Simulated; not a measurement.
# Rb2Al2F10, r2SCAN: a self-consistent calculation at fixed positions

Program: an electronic-structure code (development build), plane waves with its own PAW datasets. The cell is a known structure type with other elements put in, at an estimated volume. It was generated, and needn't be a real material.

## Input

Lengths are in Å, energies in eV and positions fractional. Keys for the starting density, mixing and convergence are left out.

```yaml
crystal:
  lattice:
    - [4.687577, 3.398924, 0.0]
    - [4.687577, -3.398924, 0.0]
    - [3.347238, 0.0, -7.165116]
  atoms:
    - { symbol: Rb, position: [0.5424, 0.4576, 0.75] }
    - { symbol: Rb, position: [0.4576, 0.5424, 0.25] }
    - { symbol: Al, position: [0.0, 0.0, 0.0] }
    - { symbol: Al, position: [0.0, 0.0, 0.5] }
    - { symbol: F, position: [0.9422, 0.0578, 0.75] }
    - { symbol: F, position: [0.0578, 0.9422, 0.25] }
    - { symbol: F, position: [0.7283, 0.2945, 0.0263] }
    - { symbol: F, position: [0.7055, 0.2717, 0.4737] }
    - { symbol: F, position: [0.2717, 0.7055, 0.9737] }
    - { symbol: F, position: [0.2945, 0.7283, 0.5263] }
    - { symbol: F, position: [0.7611, 0.7967, 0.113] }
    - { symbol: F, position: [0.2033, 0.2389, 0.387] }
    - { symbol: F, position: [0.2389, 0.2033, 0.887] }
    - { symbol: F, position: [0.7967, 0.7611, 0.613] }
kpoints:
  mp_grid: { grid: [4, 4, 3], shift: [0.5, 0.5, 0.0] }
magnetization:
  spin_polarized: false
scf:
  occupations: { method: fermi_dirac }
  lower_state_search: "off"
hamiltonian:
  pseudopotentials: { kind: paw }
  xc: r2scan
basis:
  ecutwfc: 500
```

## Result

- Free energy: -15743.4647 eV per cell, -1124.5332 eV per atom (its zero depends on the PAW datasets)
- Energy extrapolated to zero smearing: -15743.2041 eV per cell
- Valence electrons: 94
- k-points at the start of the run: 16
- Spin: not polarised

Electrons near each atom are the smooth valence density's integral over a sphere (radii in Å: Rb 1.40, Al 1.40, F 0.96). The spheres may overlap, only waves up to 11 Å⁻¹ are summed, and the values aren't ionic charges.

| Atom | Electrons |
|---|---|
| Rb 1 | 7.60 |
| Rb 2 | 7.60 |
| Al 3 | 2.92 |
| Al 4 | 2.92 |
| F 5 | 6.72 |
| F 6 | 6.72 |
| F 7 | 6.67 |
| F 8 | 6.67 |
| F 9 | 6.67 |
| F 10 | 6.67 |
| F 11 | 6.67 |
| F 12 | 6.67 |
| F 13 | 6.67 |
| F 14 | 6.67 |

Long-wave Fourier components of the smooth valence density, as its integral over the cell times exp(-iG·r), in electrons:

| h k l | d, Å | Re | Im |
|---|---|---|---|
| 0 1 0 | 5.307 | 1.33 | 0.00 |
| 1 0 0 | 5.307 | 1.33 | 0.00 |
| 0 1 1 | 4.934 | 3.89 | 0.00 |
| 1 0 1 | 4.934 | -3.89 | 0.00 |
| 1 1 0 | 4.247 | 27.5 | 0.00 |
| 0 1 -1 | 3.810 | -2.63 | 0.00 |
| 1 0 -1 | 3.810 | 2.63 | 0.00 |
| 1 1 2 | 3.587 | 5.26 | 0.00 |
| 0 0 2 | 3.583 | 5.15 | 0.00 |
| 0 1 2 | 3.418 | 18.4 | 0.00 |
| 1 0 2 | 3.418 | 18.4 | 0.00 |
| 1 -1 0 | 3.399 | 19.5 | 0.00 |
| 1 -1 1 | 3.071 | -1.22 | 0.00 |
| 1 -1 -1 | 3.071 | 1.22 | 0.00 |

This state isn't known to be the ground state.
